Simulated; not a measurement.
# S2Ni2, BLYP: a self-consistent calculation at fixed positions

Program: an electronic-structure code (development build), plane waves with its own PAW datasets. The cell is a crystal's, with a point defect. It was generated, and needn't be a real material.

## Input

Lengths are in Å, energies in eV and positions fractional. Keys for the starting density, mixing and convergence are left out.

```yaml
crystal:
  lattice:
    - [3.310006, 0.095513, -3.336982]
    - [0.037173, 3.218137, -0.05834]
    - [3.303575, -0.021168, 3.330551]
  atoms:
    - { symbol: S, position: [0.949224, 0.937799, 0.969222] }
    - { symbol: Ni, position: [0.500295, 0.983338, 0.477703] }
    - { symbol: Ni, position: [0.046979, 0.493775, 0.437887] }
    - { symbol: S, position: [0.506601, 0.724618, 0.014097] }
kpoints:
  mp_grid: { grid: [4, 6, 4], shift: [0.0, 0.5, 0.5] }
magnetization:
  spin_polarized: false
scf:
  occupations: { method: methfessel_paxton, width: 0.1544 }
  lower_state_search: "off"
hamiltonian:
  pseudopotentials: { kind: paw }
  xc: blyp
basis:
  ecutwfc: 420
```

## Result

- Free energy: -13507.1511 eV per cell, -3376.7878 eV per atom (its zero depends on the PAW datasets)
- Energy extrapolated to zero smearing: -13507.1519 eV per cell
- Valence electrons: 48
- k-points at the start of the run: 48
- Spin: not polarised

Electrons near each atom are the smooth valence density's integral over a sphere (radii in Å: S 1.32, Ni 1.38). The spheres may overlap, only waves up to 11 Å⁻¹ are summed, and the values aren't ionic charges.

| Atom | Electrons |
|---|---|
| S 1 | 5.14 |
| Ni 2 | 17.24 |
| Ni 3 | 17.08 |
| S 4 | 5.23 |

Long-wave Fourier components of the smooth valence density, as its integral over the cell times exp(-iG·r), in electrons:

| h k l | d, Å | Re | Im |
|---|---|---|---|
| 1 0 0 | 4.697 | -0.91 | -3.12 |
| 0 0 1 | 4.691 | -22.0 | -7.82 |
| 1 0 -1 | 3.332 | 3.06 | 7.25 |
| 1 0 1 | 3.306 | -0.43 | 2.54 |
| 0 1 0 | 3.216 | 2.07 | 4.81 |
| 1 1 0 | 2.706 | -23.4 | 1.19 |
| 0 1 -1 | 2.664 | 0.70 | -1.64 |
| 0 1 1 | 2.642 | 0.70 | 5.14 |
| 1 -1 0 | 2.604 | -22.2 | 7.20 |
| 1 1 -1 | 2.356 | 22.9 | -8.34 |
| 2 0 0 | 2.349 | 24.5 | -5.82 |
| 0 0 2 | 2.345 | 22.6 | 12.0 |
| 1 1 1 | 2.332 | 24.0 | 4.17 |
| 1 -1 1 | 2.280 | 24.8 | 2.45 |

This state isn't known to be the ground state.
